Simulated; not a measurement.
# F4Cl12, r2SCAN: a self-consistent calculation at fixed positions

Program: an electronic-structure code (development build), plane waves with its own PAW datasets. The cell is a known structure type with other elements put in, at an estimated volume. It was generated, and needn't be a real material.

## Input

Lengths are in Å, energies in eV and positions fractional. Keys for the starting density, mixing and convergence are left out.

```yaml
crystal:
  lattice:
    - [10.302166, 0.0, 0.0]
    - [0.0, 7.113401, 0.0]
    - [0.0, 0.0, 5.279568]
  atoms:
    - { symbol: F, position: [0.1582, 0.25, 0.379] }
    - { symbol: F, position: [0.3418, 0.75, 0.879] }
    - { symbol: F, position: [0.6582, 0.25, 0.121] }
    - { symbol: F, position: [0.8418, 0.75, 0.621] }
    - { symbol: Cl, position: [0.0422, 0.25, 0.101] }
    - { symbol: Cl, position: [0.4578, 0.75, 0.601] }
    - { symbol: Cl, position: [0.5422, 0.25, 0.399] }
    - { symbol: Cl, position: [0.9578, 0.75, 0.899] }
    - { symbol: Cl, position: [0.1517, 0.5315, 0.3634] }
    - { symbol: Cl, position: [0.3483, 0.4685, 0.8634] }
    - { symbol: Cl, position: [0.6517, 0.9685, 0.1366] }
    - { symbol: Cl, position: [0.8483, 0.0315, 0.6366] }
    - { symbol: Cl, position: [0.8483, 0.4685, 0.6366] }
    - { symbol: Cl, position: [0.6517, 0.5315, 0.1366] }
    - { symbol: Cl, position: [0.3483, 0.0315, 0.8634] }
    - { symbol: Cl, position: [0.1517, 0.9685, 0.3634] }
kpoints:
  mp_grid: { grid: [2, 3, 4], shift: [0.0, 0.5, 0.5] }
magnetization:
  spin_polarized: false
scf:
  occupations: { method: fermi_dirac }
  lower_state_search: "off"
hamiltonian:
  pseudopotentials: { kind: paw }
  xc: r2scan
basis:
  ecutwfc: 500
```

## Result

- Free energy: -16218.0567 eV per cell, -1013.6285 eV per atom (its zero depends on the PAW datasets)
- Energy extrapolated to zero smearing: -16217.7971 eV per cell
- Valence electrons: 112
- k-points at the start of the run: 8
- Spin: not polarised

Electrons near each atom are the smooth valence density's integral over a sphere (radii in Å: F 0.96, Cl 1.28). The spheres may overlap, only waves up to 11 Å⁻¹ are summed, and the values aren't ionic charges.

| Atom | Electrons |
|---|---|
| F 1 | 6.59 |
| F 2 | 6.59 |
| F 3 | 6.59 |
| F 4 | 6.59 |
| Cl 5 | 5.98 |
| Cl 6 | 5.98 |
| Cl 7 | 5.98 |
| Cl 8 | 5.98 |
| Cl 9 | 6.00 |
| Cl 10 | 6.00 |
| Cl 11 | 6.00 |
| Cl 12 | 6.00 |
| Cl 13 | 6.00 |
| Cl 14 | 6.00 |
| Cl 15 | 6.00 |
| Cl 16 | 6.00 |

Long-wave Fourier components of the smooth valence density, as its integral over the cell times exp(-iG·r), in electrons:

| h k l | d, Å | Re | Im |
|---|---|---|---|
| 2 0 0 | 5.151 | -5.98 | 0.00 |
| 1 0 1 | 4.699 | -9.54 | 0.00 |
| 1 0 -1 | 4.699 | -9.54 | 0.00 |
| 0 1 1 | 4.239 | -22.1 | 0.00 |
| 0 1 -1 | 4.239 | 22.1 | 0.00 |
| 2 1 0 | 4.172 | -24.3 | 0.00 |
| 2 -1 0 | 4.172 | 24.3 | 0.00 |
| 1 1 1 | 3.921 | 6.58 | 0.00 |
| 1 1 -1 | 3.921 | 6.58 | 0.00 |
| 1 -1 1 | 3.921 | -6.58 | 0.00 |
| 1 -1 -1 | 3.921 | -6.58 | 0.00 |
| 2 0 1 | 3.687 | -43.6 | 0.00 |
| 2 0 -1 | 3.687 | 43.6 | 0.00 |
| 0 2 0 | 3.557 | -7.22 | 0.00 |

This state isn't known to be the ground state.
